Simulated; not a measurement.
# Pr4Zn2Co10, PBEsol: a self-consistent calculation at fixed positions

Program: an electronic-structure code (development build), plane waves with its own PAW datasets. The cell is a known structure type with other elements put in, at an estimated volume. It was generated, and needn't be a real material.

## Input

Lengths are in Å, energies in eV and positions fractional. Keys for the starting density, mixing and convergence are left out.

```yaml
crystal:
  lattice:
    - [4.181586, 0.0, 0.0]
    - [2.090793, -7.790588, 0.0]
    - [0.0, 0.0, -8.547538]
  atoms:
    - { symbol: Pr, position: [0.79629, 0.40742, 0.75] }
    - { symbol: Pr, position: [0.20371, 0.59258, 0.25] }
    - { symbol: Pr, position: [0.0, 0.0, 0.0] }
    - { symbol: Pr, position: [0.0, 0.0, 0.5] }
    - { symbol: Zn, position: [0.44644, 0.10712, 0.75] }
    - { symbol: Zn, position: [0.55356, 0.89288, 0.25] }
    - { symbol: Co, position: [0.18528, 0.62944, 0.89095] }
    - { symbol: Co, position: [0.81472, 0.37056, 0.39095] }
    - { symbol: Co, position: [0.81472, 0.37056, 0.10905] }
    - { symbol: Co, position: [0.18528, 0.62944, 0.60905] }
    - { symbol: Co, position: [0.34219, 0.31562, 0.984] }
    - { symbol: Co, position: [0.65781, 0.68438, 0.484] }
    - { symbol: Co, position: [0.65781, 0.68438, 0.016] }
    - { symbol: Co, position: [0.34219, 0.31562, 0.516] }
    - { symbol: Co, position: [0.60777, 0.78446, 0.75] }
    - { symbol: Co, position: [0.39223, 0.21554, 0.25] }
kpoints:
  mp_grid: { grid: [5, 3, 2], shift: [0.5, 0.0, 0.5] }
magnetization:
  spin_polarized: false
scf:
  occupations: { method: fermi_dirac }
  lower_state_search: "off"
hamiltonian:
  pseudopotentials: { kind: paw }
  xc: pbesol
basis:
  ecutwfc: 420
```

## Result

- Free energy: -84854.1141 eV per cell, -5303.3821 eV per atom (its zero depends on the PAW datasets)
- Energy extrapolated to zero smearing: -84853.0189 eV per cell
- Valence electrons: 246
- k-points at the start of the run: 8
- Spin: not polarised

Electrons near each atom are the smooth valence density's integral over a sphere (radii in Å: Pr 1.40, Zn 1.40, Co 1.39). The spheres may overlap, only waves up to 11 Å⁻¹ are summed, and the values aren't ionic charges.

| Atom | Electrons |
|---|---|
| Pr 1 | 10.49 |
| Pr 2 | 10.49 |
| Pr 3 | 10.34 |
| Pr 4 | 10.34 |
| Zn 5 | 11.45 |
| Zn 6 | 11.45 |
| Co 7 | 16.69 |
| Co 8 | 16.69 |
| Co 9 | 16.69 |
| Co 10 | 16.69 |
| Co 11 | 16.69 |
| Co 12 | 16.69 |
| Co 13 | 16.69 |
| Co 14 | 16.69 |
| Co 15 | 16.58 |
| Co 16 | 16.58 |

Long-wave Fourier components of the smooth valence density, as its integral over the cell times exp(-iG·r), in electrons:

| h k l | d, Å | Re | Im |
|---|---|---|---|
| 0 1 0 | 7.791 | -42.2 | 0.00 |
| 0 1 1 | 5.758 | -28.8 | 0.00 |
| 0 1 -1 | 5.758 | 28.8 | 0.00 |
| 0 0 2 | 4.274 | 19.6 | 0.00 |
| 1 0 0 | 4.039 | -29.1 | 0.00 |
| 1 1 0 | 4.039 | -29.1 | 0.00 |
| 0 2 0 | 3.895 | -41.5 | 0.00 |
| 0 1 2 | 3.747 | -23.3 | 0.00 |
| 0 1 -2 | 3.747 | -23.3 | 0.00 |
| 1 0 1 | 3.652 | 11.9 | 0.00 |
| 1 0 -1 | 3.652 | -11.9 | 0.00 |
| 1 1 1 | 3.652 | -11.9 | 0.00 |
| 1 1 -1 | 3.652 | 11.9 | 0.00 |
| 0 2 1 | 3.545 | 24.1 | 0.00 |

This state isn't known to be the ground state.
